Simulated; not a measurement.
# S4Nb2Sn2, PBE: a self-consistent calculation at fixed positions

Program: an electronic-structure code (development build), plane waves with its own PAW datasets. The cell is strained, with displaced atoms. It was generated, and needn't be a real material.

## Input

Lengths are in Å, energies in eV and positions fractional. Keys for the starting density, mixing and convergence are left out.

```yaml
crystal:
  lattice:
    - [3.359155, -0.000515, 0.000811]
    - [-1.680024, 2.912122, -0.001687]
    - [0.004236, -0.007731, 17.548895]
  atoms:
    - { symbol: S, position: [0.995982, 0.998568, 0.159028] }
    - { symbol: S, position: [0.00233, 0.009162, 0.652444] }
    - { symbol: S, position: [0.058586, 0.047733, 0.330969] }
    - { symbol: S, position: [0.996525, 0.040299, 0.84133] }
    - { symbol: Nb, position: [0.309856, 0.621992, 0.262745] }
    - { symbol: Nb, position: [0.682975, 0.334912, 0.746791] }
    - { symbol: Sn, position: [0.005024, 0.021962, 0.992816] }
    - { symbol: Sn, position: [0.036428, 0.032673, 0.499243] }
kpoints:
  mp_grid: { grid: [6, 6, 1], shift: [0.0, 0.5, 0.0] }
magnetization:
  spin_polarized: false
scf:
  occupations: { method: fermi_dirac }
  lower_state_search: "off"
hamiltonian:
  pseudopotentials: { kind: paw }
  xc: pbe
basis:
  ecutwfc: 420
```

## Result

- Free energy: -24766.1942 eV per cell, -3095.7743 eV per atom (its zero depends on the PAW datasets)
- Energy extrapolated to zero smearing: -24766.1407 eV per cell
- Valence electrons: 78
- k-points at the start of the run: 18
- Spin: not polarised

Electrons near each atom are the smooth valence density's integral over a sphere (radii in Å: S 1.32, Nb 1.40, Sn 1.40). The spheres may overlap, only waves up to 11 Å⁻¹ are summed, and the values aren't ionic charges.

| Atom | Electrons |
|---|---|
| S 1 | 5.27 |
| S 2 | 5.42 |
| S 3 | 5.95 |
| S 4 | 5.44 |
| Nb 5 | 11.81 |
| Nb 6 | 11.33 |
| Sn 7 | 12.08 |
| Sn 8 | 12.09 |

Long-wave Fourier components of the smooth valence density, as the integral over the cell of the density times exp(-iG·r), in electrons:

| h k l | d, Å | Re | Im |
|---|---|---|---|
| 0 0 1 | 17.549 | -1.16 | 0.26 |
| 0 0 2 | 8.774 | -7.05 | 2.19 |
| 0 0 3 | 5.850 | 2.95 | 2.65 |
| 0 0 4 | 4.387 | 28.5 | -1.10 |
| 0 0 5 | 3.510 | -4.43 | 1.78 |
| 0 0 6 | 2.925 | 13.0 | 6.18 |
| 0 1 0 | 2.912 | 17.2 | -5.26 |
| 1 -1 0 | 2.910 | 19.2 | 2.08 |
| 1 0 0 | 2.909 | 20.2 | -3.04 |
| 0 1 -1 | 2.873 | -9.41 | -1.15 |
| 0 1 1 | 2.872 | 10.6 | 1.93 |
| 1 -1 1 | 2.871 | 10.6 | -0.17 |
| 1 -1 -1 | 2.871 | -10.2 | 2.22 |
| 1 0 -1 | 2.870 | 13.1 | 2.39 |

This state isn't known to be the ground state.
